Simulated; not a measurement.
# O4K2Tl, r2SCAN: a self-consistent calculation at fixed positions

Program: an electronic-structure code (development build), plane waves with its own PAW datasets. The cell is a known structure type with other elements put in, then strained and with its atoms displaced. It was generated, and needn't be a real material.

## Input

Lengths are in Å, energies in eV and positions fractional. Keys for the starting density, mixing and convergence are left out.

```yaml
crystal:
  lattice:
    - [-0.009027, 4.329283, 0.083655]
    - [4.356127, -0.009027, 0.033236]
    - [2.123218, 2.033439, -6.462918]
  atoms:
    - { symbol: O, position: [0.178183, 0.094901, 0.709939] }
    - { symbol: O, position: [0.86822, 0.840077, 0.269561] }
    - { symbol: O, position: [0.437128, 0.993652, 0.983315] }
    - { symbol: O, position: [0.034277, 0.545479, 0.981134] }
    - { symbol: K, position: [0.32464, 0.333865, 0.329186] }
    - { symbol: K, position: [0.664609, 0.616712, 0.683816] }
    - { symbol: Tl, position: [0.98904, 0.981285, 0.990066] }
kpoints:
  mp_grid: { grid: [4, 4, 3], shift: [0.5, 0.5, 0.0] }
magnetization:
  spin_polarized: false
scf:
  occupations: { method: gaussian, width: 0.0546 }
  lower_state_search: "off"
hamiltonian:
  pseudopotentials: { kind: paw }
  xc: r2scan
basis:
  ecutwfc: 500
```

## Result

- Free energy: -16809.0355 eV per cell, -2401.2908 eV per atom (its zero depends on the PAW datasets)
- Energy extrapolated to zero smearing: -16809.0225 eV per cell
- Valence electrons: 55
- k-points at the start of the run: 24
- Spin: not polarised

Electrons near each atom are the smooth valence density's integral over a sphere (radii in Å: O 0.95, K 1.40, Tl 1.40). The spheres may overlap, only waves up to 11 Å⁻¹ are summed, and the values aren't ionic charges.

| Atom | Electrons |
|---|---|
| O 1 | 5.64 |
| O 2 | 5.67 |
| O 3 | 5.56 |
| O 4 | 5.57 |
| K 5 | 7.84 |
| K 6 | 7.84 |
| Tl 7 | 12.45 |

Long-wave Fourier components of the smooth valence density, as its integral over the cell times exp(-iG·r), in electrons:

| h k l | d, Å | Re | Im |
|---|---|---|---|
| 0 0 1 | 6.517 | 13.5 | 2.09 |
| 1 0 0 | 4.155 | 8.78 | -3.58 |
| 0 1 0 | 4.151 | 8.15 | 2.96 |
| 0 1 1 | 4.112 | 9.13 | 4.14 |
| 1 0 1 | 4.060 | 9.35 | -2.40 |
| 0 0 2 | 3.259 | 0.89 | 2.38 |
| 1 0 -1 | 3.127 | 9.00 | -0.17 |
| 0 1 -1 | 3.100 | 9.54 | 2.78 |
| 1 -1 0 | 3.077 | 16.7 | -6.49 |
| 1 1 1 | 3.063 | 17.8 | 3.72 |
| 0 1 2 | 3.053 | 8.84 | 0.97 |
| 1 0 2 | 3.008 | 9.85 | -1.48 |
| 1 1 0 | 2.814 | -6.74 | 0.66 |
| 1 -1 -1 | 2.800 | -10.6 | 0.20 |

This state isn't known to be the ground state.
